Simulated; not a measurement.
# Se3, r2SCAN: a self-consistent calculation at fixed positions

Program: an electronic-structure code (development build), plane waves with its own PAW datasets. The cell is a known structure type with other elements put in, at an estimated volume. It was generated, and needn't be a real material.

## Input

Lengths are in Å, energies in eV and positions fractional. Keys for the starting density, mixing and convergence are left out.

```yaml
crystal:
  lattice:
    - [0.0, 4.348974, 0.0]
    - [3.882843, -2.174487, 0.0]
    - [-0.119628, 0.0, -3.629051]
  atoms:
    - { symbol: Se, position: [0.324, 0.648, 0.325] }
    - { symbol: Se, position: [0.676, 0.352, 0.675] }
    - { symbol: Se, position: [0.0, 0.0, 0.0] }
kpoints:
  mp_grid: { grid: [5, 5, 5], shift: [0.0, 0.5, 0.5] }
magnetization:
  spin_polarized: false
scf:
  occupations: { method: fermi_dirac }
  lower_state_search: "off"
hamiltonian:
  pseudopotentials: { kind: paw }
  xc: r2scan
basis:
  ecutwfc: 500
```

## Result

- Free energy: -16433.1420 eV per cell, -5477.7140 eV per atom (its zero depends on the PAW datasets)
- Energy extrapolated to zero smearing: -16433.1142 eV per cell
- Valence electrons: 48
- k-points at the start of the run: 39
- Spin: not polarised

Electrons near each atom are the smooth valence density's integral over a sphere (radii in Å: Se 1.40). The spheres may overlap, only waves up to 11 Å⁻¹ are summed, and the values aren't ionic charges.

| Atom | Electrons |
|---|---|
| Se 1 | 14.79 |
| Se 2 | 14.79 |
| Se 3 | 14.79 |

Long-wave Fourier components of the smooth valence density, as its integral over the cell times exp(-iG·r), in electrons:

| h k l | d, Å | Re | Im |
|---|---|---|---|
| 0 1 0 | 3.881 | -2.42 | 0.00 |
| 1 0 0 | 3.794 | 1.26 | 0.00 |
| 1 -1 0 | 3.794 | 1.26 | 0.00 |
| 0 0 1 | 3.629 | 1.10 | 0.00 |
| 0 1 -1 | 2.695 | 1.13 | 0.00 |
| 1 0 -1 | 2.644 | 29.7 | 0.00 |
| 1 -1 1 | 2.644 | 29.7 | 0.00 |
| 0 1 1 | 2.608 | 29.1 | 0.00 |
| 1 0 1 | 2.602 | -1.82 | 0.00 |
| 1 -1 -1 | 2.602 | -1.82 | 0.00 |
| 1 1 0 | 2.224 | 25.6 | 0.00 |
| 1 -2 0 | 2.224 | 25.6 | 0.00 |
| 2 -1 0 | 2.175 | 25.3 | 0.00 |
| 0 2 0 | 1.940 | 3.27 | 0.00 |

This state isn't known to be the ground state.
